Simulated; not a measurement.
# CrF6K2Na, PBEsol: a self-consistent calculation at fixed positions

Program: an electronic-structure code (development build), plane waves with its own PAW datasets. The cell is a slab in vacuum. It was generated, and needn't be a real material.

## Input

Lengths are in Å, energies in eV and positions fractional. Keys for the starting density, mixing and convergence are left out.

```yaml
crystal:
  lattice:
    - [5.958109, 0.0, 0.0]
    - [3.049636, -5.167146, 0.0]
    - [0.0, 0.0, 20.53033698]
  atoms:
    - { symbol: Cr, position: [0.185877, 0.223734, 0.53218969] }
    - { symbol: F, position: [0.52012, 0.059164, 0.58250757] }
    - { symbol: F, position: [0.047292, 0.510448, 0.58169111] }
    - { symbol: F, position: [0.884473, 0.377767, 0.48338798] }
    - { symbol: F, position: [0.363919, 0.911147, 0.47943095] }
    - { symbol: F, position: [0.341911, 0.367679, 0.47824165] }
    - { symbol: F, position: [0.039509, 0.055043, 0.58151424] }
    - { symbol: K, position: [0.538176, 0.530654, 0.58597855] }
    - { symbol: K, position: [0.866963, 0.87039, 0.4708759] }
    - { symbol: Na, position: [0.535196, 0.52509, 0.41402146] }
kpoints:
  mp_grid: { grid: [4, 4, 1], shift: [0.5, 0.5, 0.0] }
magnetization:
  spin_polarized: false
scf:
  occupations: { method: gaussian, width: 0.0138 }
hamiltonian:
  pseudopotentials: { kind: paw }
  xc: pbesol
efield:
  axis: 3
  dipole_correction: true
  amplitude: -0.094
basis:
  ecutwfc: 420
```

## Result

- Free energy: -12666.4263 eV per cell, -1266.6426 eV per atom (its zero depends on the PAW datasets)
- Energy extrapolated to zero smearing: -12666.4227 eV per cell
- Valence electrons: 83
- k-points at the start of the run: 8
- Spin: not polarised

Electrons near each atom are the smooth valence density's integral over a sphere (radii in Å: Cr 1.40, F 0.96, K 1.40, Na 1.40). The spheres may overlap, only waves up to 11 Å⁻¹ are summed, and the values aren't ionic charges.

| Atom | Electrons |
|---|---|
| Cr 1 | 14.56 |
| F 2 | 6.64 |
| F 3 | 6.70 |
| F 4 | 6.73 |
| F 5 | 6.69 |
| F 6 | 6.71 |
| F 7 | 6.66 |
| K 8 | 7.79 |
| K 9 | 7.80 |
| Na 10 | 8.24 |

Long-wave Fourier components of the smooth valence density, as its integral over the cell times exp(-iG·r), in electrons:

| h k l | d, Å | Re | Im |
|---|---|---|---|
| 0 0 1 | 20.530 | -76.4 | 9.01 |
| 0 0 2 | 10.265 | 58.9 | -15.0 |
| 0 0 3 | 6.843 | -35.7 | 15.8 |
| 1 1 0 | 5.192 | -6.60 | -9.97 |
| 0 1 0 | 5.167 | -5.47 | -14.0 |
| 0 0 4 | 5.133 | 13.2 | -11.2 |
| 1 0 0 | 5.131 | -1.94 | -11.0 |
| 1 1 1 | 5.034 | 8.29 | 4.23 |
| 1 1 -1 | 5.034 | 6.40 | 14.4 |
| 0 1 1 | 5.011 | 8.79 | 16.8 |
| 0 1 -1 | 5.011 | -0.21 | 10.4 |
| 1 0 1 | 4.978 | 4.26 | 14.9 |
| 1 0 -1 | 4.978 | -2.58 | 6.93 |
| 1 1 2 | 4.633 | -11.1 | 1.46 |

This state isn't known to be the ground state.
